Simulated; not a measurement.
# Rb2F6Ge, a composed functional: a self-consistent calculation at fixed positions

Program: an electronic-structure code (development build), plane waves with its own PAW datasets. The cell is disordered. It was generated, and needn't be a real material.

## Input

Lengths are in Å, energies in eV and positions fractional. Keys for the starting density, mixing and convergence are left out.

```yaml
crystal:
  lattice:
    - [4.866588, 0.553536, 0.439918]
    - [-0.688741, 5.381257, 0.077388]
    - [-0.047188, 0.241908, 6.038059]
  atoms:
    - { symbol: Rb, position: [0.050251, 0.866419, 0.663366] }
    - { symbol: Rb, position: [0.539223, 0.360465, 0.806688] }
    - { symbol: F, position: [0.562452, 0.012015, 0.475209] }
    - { symbol: F, position: [0.840412, 0.130205, 0.312175] }
    - { symbol: F, position: [0.526327, 0.854098, 0.918268] }
    - { symbol: F, position: [0.909651, 0.437785, 0.241382] }
    - { symbol: F, position: [0.467109, 0.003112, 0.165288] }
    - { symbol: F, position: [0.02117, 0.326087, 0.992733] }
    - { symbol: Ge, position: [0.31125, 0.326447, 0.323956] }
kpoints:
  mp_grid: { grid: [4, 4, 3], shift: [0.5, 0.5, 0.5] }
magnetization:
  spin_polarized: false
scf:
  occupations: { method: fermi_dirac }
  lower_state_search: "off"
hamiltonian:
  pseudopotentials: { kind: paw }
  xc: { exchange: { slater: 0.42, rpw86: 0.58 }, correlation: pbe }
basis:
  ecutwfc: 420
```

## Result

- Free energy: -15530.3189 eV per cell, -1725.5910 eV per atom (its zero depends on the PAW datasets)
- Energy extrapolated to zero smearing: -15530.1690 eV per cell
- Valence electrons: 74
- k-points at the start of the run: 24
- Spin: not polarised

Electrons near each atom are the smooth valence density's integral over a sphere (radii in Å: Rb 1.40, F 0.96, Ge 1.40). The spheres may overlap, only waves up to 11 Å⁻¹ are summed, and the values aren't ionic charges.

| Atom | Electrons |
|---|---|
| Rb 1 | 7.46 |
| Rb 2 | 7.49 |
| F 3 | 6.61 |
| F 4 | 6.59 |
| F 5 | 6.60 |
| F 6 | 6.63 |
| F 7 | 6.59 |
| F 8 | 6.65 |
| Ge 9 | 12.38 |

Long-wave Fourier components of the smooth valence density, as its integral over the cell times exp(-iG·r), in electrons:

| h k l | d, Å | Re | Im |
|---|---|---|---|
| 0 0 1 | 6.011 | 0.55 | -14.1 |
| 0 1 0 | 5.417 | 7.22 | -19.1 |
| 1 0 0 | 4.899 | -7.84 | -0.99 |
| 0 1 1 | 4.141 | -22.3 | 3.05 |
| 1 0 1 | 3.970 | -2.25 | -0.61 |
| 0 1 -1 | 3.916 | 11.4 | -0.15 |
| 1 -1 0 | 3.665 | -8.71 | 7.67 |
| 1 0 -1 | 3.645 | 1.74 | 2.86 |
| 1 1 0 | 3.602 | -14.6 | 2.37 |
| 1 1 1 | 3.238 | -4.60 | -1.35 |
| 1 -1 1 | 3.168 | 2.40 | 10.8 |
| 1 -1 -1 | 3.092 | -14.2 | 0.15 |
| 0 0 2 | 3.006 | -9.10 | 12.1 |
| 1 1 -1 | 2.960 | -5.10 | -27.6 |

This state isn't known to be the ground state.
